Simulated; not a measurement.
# O6Se2Ag6N2, r2SCAN: a self-consistent calculation at fixed positions

Program: an electronic-structure code (development build), plane waves with its own PAW datasets. The cell is a known structure type with other elements put in, at an estimated volume, with no exact symmetry. It was generated, and needn't be a real material.

## Input

Lengths are in Å, energies in eV and positions fractional. Keys for the starting density, mixing and convergence are left out.

```yaml
crystal:
  lattice:
    - [4.3343219, 2.45965586, 3.92273738]
    - [-4.32709261, 2.53221122, 3.86791228]
    - [0.06644949, -4.94307443, 3.86388226]
  atoms:
    - { symbol: O, position: [0.206208, 0.143657, 0.834947] }
    - { symbol: O, position: [0.833939, 0.199971, 0.109884] }
    - { symbol: O, position: [0.15365, 0.872272, 0.158918] }
    - { symbol: O, position: [0.359302, 0.629848, 0.651876] }
    - { symbol: O, position: [0.617554, 0.685879, 0.299574] }
    - { symbol: O, position: [0.68758, 0.318127, 0.612995] }
    - { symbol: Se, position: [0.01107, 0.003376, 0.019112] }
    - { symbol: Se, position: [0.496877, 0.479222, 0.519977] }
    - { symbol: Ag, position: [0.96979, 0.850962, 0.515792] }
    - { symbol: Ag, position: [0.521361, 0.990081, 0.820355] }
    - { symbol: Ag, position: [0.854183, 0.507676, 0.987847] }
    - { symbol: Ag, position: [0.99355, 0.338398, 0.48688] }
    - { symbol: Ag, position: [0.349058, 0.495144, 0.021778] }
    - { symbol: Ag, position: [0.504479, 0.008375, 0.312178] }
    - { symbol: "N", position: [0.851835, 0.825102, 0.862417] }
    - { symbol: "N", position: [0.371946, 0.358069, 0.380054] }
kpoints:
  mp_grid: { grid: [3, 3, 3], shift: [0.0, 0.5, 0.5] }
magnetization:
  spin_polarized: false
scf:
  occupations: { method: fermi_dirac, width: 0.0175 }
  lower_state_search: "off"
hamiltonian:
  pseudopotentials: { kind: paw }
  xc: r2scan
basis:
  ecutwfc: 500
```

## Result

- Free energy: -60741.5566 eV per cell, -3796.3473 eV per atom (its zero depends on the PAW datasets)
- Energy extrapolated to zero smearing: -60741.5566 eV per cell
- Valence electrons: 192
- k-points at the start of the run: 14
- Spin: not polarised

Electrons near each atom are the smooth valence density's integral over a sphere (radii in Å: O 0.95, Se 1.40, Ag 1.40, N 1.02). The spheres may overlap, only waves up to 11 Å⁻¹ are summed, and the values aren't ionic charges.

| Atom | Electrons |
|---|---|
| O 1 | 5.60 |
| O 2 | 5.74 |
| O 3 | 6.01 |
| O 4 | 6.03 |
| O 5 | 5.55 |
| O 6 | 5.82 |
| Se 7 | 17.52 |
| Se 8 | 18.72 |
| Ag 9 | 17.86 |
| Ag 10 | 17.94 |
| Ag 11 | 18.08 |
| Ag 12 | 17.96 |
| Ag 13 | 17.81 |
| Ag 14 | 17.94 |
| N 15 | 4.75 |
| N 16 | 5.39 |

Long-wave Fourier components of the smooth valence density, as its integral over the cell times exp(-iG·r), in electrons:

| h k l | d, Å | Re | Im |
|---|---|---|---|
| 0 1 0 | 6.311 | 1.13 | -3.47 |
| 1 0 0 | 6.309 | -2.65 | 4.93 |
| 0 0 1 | 6.245 | 1.32 | -1.26 |
| 1 0 1 | 4.626 | 5.50 | -2.67 |
| 1 1 0 | 4.606 | 5.52 | 1.74 |
| 0 1 1 | 4.551 | 5.80 | 2.85 |
| 0 1 -1 | 4.335 | 7.41 | 5.15 |
| 1 -1 0 | 4.330 | 7.21 | 1.79 |
| 1 0 -1 | 4.272 | 9.16 | -3.33 |
| 1 1 1 | 3.885 | -5.68 | -7.12 |
| 1 -1 1 | 3.594 | 0.01 | -1.70 |
| 1 1 -1 | 3.552 | -0.48 | -2.76 |
| 1 -1 -1 | 3.524 | -4.04 | -2.62 |
| 0 2 0 | 3.155 | 49.6 | 25.7 |

This state isn't known to be the ground state.
